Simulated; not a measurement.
# Bi2Rb2F12, PBEsol: a self-consistent calculation at fixed positions

Program: an electronic-structure code (development build), plane waves with its own PAW datasets. The cell is a known structure type with other elements put in, then strained and with its atoms displaced. It was generated, and needn't be a real material.

## Input

Lengths are in Å, energies in eV and positions fractional. Keys for the starting density, mixing and convergence are left out.

```yaml
crystal:
  lattice:
    - [5.343025, 0.002449, -0.050046]
    - [0.002449, 5.300643, 0.156296]
    - [-0.096029, 0.299906, 10.526736]
  atoms:
    - { symbol: Bi, position: [0.950529, 0.026252, 0.251548] }
    - { symbol: Bi, position: [0.02254, 0.994353, 0.759907] }
    - { symbol: Rb, position: [0.528753, 0.504439, 0.002402] }
    - { symbol: Rb, position: [0.466198, 0.535577, 0.51666] }
    - { symbol: F, position: [0.264645, 0.703926, 0.25764] }
    - { symbol: F, position: [0.719959, 0.699307, 0.721299] }
    - { symbol: F, position: [0.691305, 0.295693, 0.242355] }
    - { symbol: F, position: [0.249648, 0.28552, 0.750889] }
    - { symbol: F, position: [0.306391, 0.132639, 0.116675] }
    - { symbol: F, position: [0.098342, 0.755067, 0.885175] }
    - { symbol: F, position: [0.715072, 0.846057, 0.095566] }
    - { symbol: F, position: [0.905702, 0.264844, 0.889688] }
    - { symbol: F, position: [0.763115, 0.081151, 0.616029] }
    - { symbol: F, position: [0.881261, 0.747374, 0.390826] }
    - { symbol: F, position: [0.303429, 0.87386, 0.615396] }
    - { symbol: F, position: [0.11112, 0.32782, 0.397073] }
kpoints:
  mp_grid: { grid: [4, 4, 2], shift: [0.0, 0.5, 0.0] }
magnetization:
  spin_polarized: false
scf:
  occupations: { method: fermi_dirac }
  lower_state_search: "off"
hamiltonian:
  pseudopotentials: { kind: paw }
  xc: pbesol
basis:
  ecutwfc: 420
```

## Result

- Free energy: -40518.6960 eV per cell, -2532.4185 eV per atom (its zero depends on the PAW datasets)
- Energy extrapolated to zero smearing: -40518.6048 eV per cell
- Valence electrons: 132
- k-points at the start of the run: 16
- Spin: not polarised

Electrons near each atom are the smooth valence density's integral over a sphere (radii in Å: Bi 1.40, Rb 1.40, F 0.96). The spheres may overlap, only waves up to 11 Å⁻¹ are summed, and the values aren't ionic charges.

| Atom | Electrons |
|---|---|
| Bi 1 | 12.62 |
| Bi 2 | 13.21 |
| Rb 3 | 7.51 |
| Rb 4 | 7.52 |
| F 5 | 6.51 |
| F 6 | 6.58 |
| F 7 | 6.65 |
| F 8 | 6.68 |
| F 9 | 6.54 |
| F 10 | 6.77 |
| F 11 | 6.60 |
| F 12 | 6.63 |
| F 13 | 6.61 |
| F 14 | 6.62 |
| F 15 | 6.61 |
| F 16 | 6.54 |

Long-wave Fourier components of the smooth valence density, as its integral over the cell times exp(-iG·r), in electrons:

| h k l | d, Å | Re | Im |
|---|---|---|---|
| 0 0 1 | 10.512 | -0.33 | 1.67 |
| 1 0 0 | 5.342 | 20.1 | 1.82 |
| 0 1 0 | 5.294 | 17.0 | 2.81 |
| 0 0 2 | 5.256 | -25.4 | -2.32 |
| 0 1 1 | 4.842 | -1.03 | -0.58 |
| 1 0 -1 | 4.799 | -4.95 | -1.50 |
| 1 0 1 | 4.727 | 3.76 | 5.83 |
| 0 1 -1 | 4.622 | 4.20 | -6.86 |
| 0 1 2 | 3.843 | -18.9 | -12.9 |
| 1 0 -2 | 3.782 | -25.2 | -25.9 |
| 1 1 0 | 3.764 | 21.5 | 0.34 |
| 1 -1 0 | 3.757 | 26.3 | 6.20 |
| 1 0 2 | 3.712 | -18.5 | 26.9 |
| 0 1 -2 | 3.626 | -21.7 | 20.3 |

This state isn't known to be the ground state.
